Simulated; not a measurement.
# S2Te6Ge2Si, a composed functional: a self-consistent calculation at fixed positions

Program: an electronic-structure code (development build), plane waves with its own PAW datasets. The cell is a crystal's, with a point defect. It was generated, and needn't be a real material.

## Input

Lengths are in Å, energies in eV and positions fractional. Keys for the starting density, mixing and convergence are left out.

```yaml
crystal:
  lattice:
    - [2.050798, 3.561069, -0.000288]
    - [-1.994962, 3.528832, 0.029803]
    - [-0.163947, -2.280999, 20.381758]
  atoms:
    - { symbol: S, position: [0.978877, 0.993613, 0.993546] }
    - { symbol: Te, position: [0.085451, 0.061187, 0.26524] }
    - { symbol: Te, position: [0.332755, 0.375496, 0.079081] }
    - { symbol: Te, position: [0.642291, 0.653695, 0.909082] }
    - { symbol: S, position: [0.284879, 0.263289, 0.825998] }
    - { symbol: Te, position: [0.944421, 0.902521, 0.732519] }
    - { symbol: Te, position: [0.842439, 0.802417, 0.438977] }
    - { symbol: Ge, position: [0.733293, 0.726124, 0.173633] }
    - { symbol: Si, position: [0.465082, 0.42665, 0.348631] }
    - { symbol: Te, position: [0.202043, 0.201974, 0.563818] }
    - { symbol: Ge, position: [0.592292, 0.533227, 0.647415] }
kpoints:
  mp_grid: { grid: [5, 5, 1], shift: [0.5, 0.0, 0.0] }
magnetization:
  spin_polarized: false
scf:
  occupations: { method: fermi_dirac }
  lower_state_search: "off"
hamiltonian:
  pseudopotentials: { kind: paw }
  xc: { exchange: { slater: 0.45, rpbe: 0.55 }, correlation: pbesol }
basis:
  ecutwfc: 420
```

## Result

- Free energy: -52289.3799 eV per cell, -4753.5800 eV per atom (its zero depends on the PAW datasets)
- Energy extrapolated to zero smearing: -52289.2693 eV per cell
- Valence electrons: 140
- k-points at the start of the run: 13
- Spin: not polarised

Electrons near each atom are the smooth valence density's integral over a sphere (radii in Å: S 1.32, Te 1.40, Ge 1.40, Si 1.40). The spheres may overlap, only waves up to 11 Å⁻¹ are summed, and the values aren't ionic charges.

| Atom | Electrons |
|---|---|
| S 1 | 5.07 |
| Te 2 | 14.05 |
| Te 3 | 13.95 |
| Te 4 | 13.84 |
| S 5 | 5.04 |
| Te 6 | 13.96 |
| Te 7 | 13.94 |
| Ge 8 | 12.57 |
| Si 9 | 2.89 |
| Te 10 | 13.97 |
| Ge 11 | 12.68 |

Long-wave Fourier components of the smooth valence density, as its integral over the cell times exp(-iG·r), in electrons:

| h k l | d, Å | Re | Im |
|---|---|---|---|
| 0 0 1 | 20.389 | -0.86 | 2.33 |
| 0 0 2 | 10.195 | -3.91 | -15.2 |
| 0 0 3 | 6.796 | -0.95 | 5.51 |
| 0 0 4 | 5.097 | -3.20 | 11.2 |
| 0 0 5 | 4.078 | -8.25 | -7.62 |
| 1 1 -1 | 3.537 | -2.32 | -7.83 |
| 1 0 0 | 3.530 | 7.41 | 8.98 |
| 1 1 0 | 3.524 | -9.97 | -4.88 |
| 1 0 -1 | 3.518 | -8.56 | 7.07 |
| 0 1 0 | 3.487 | 1.41 | 11.9 |
| 0 1 -1 | 3.461 | -9.45 | 9.57 |
| 1 1 -2 | 3.447 | -17.3 | 4.96 |
| 1 0 1 | 3.440 | -15.2 | -5.92 |
| 0 1 1 | 3.414 | -10.9 | -3.76 |

This state isn't known to be the ground state.
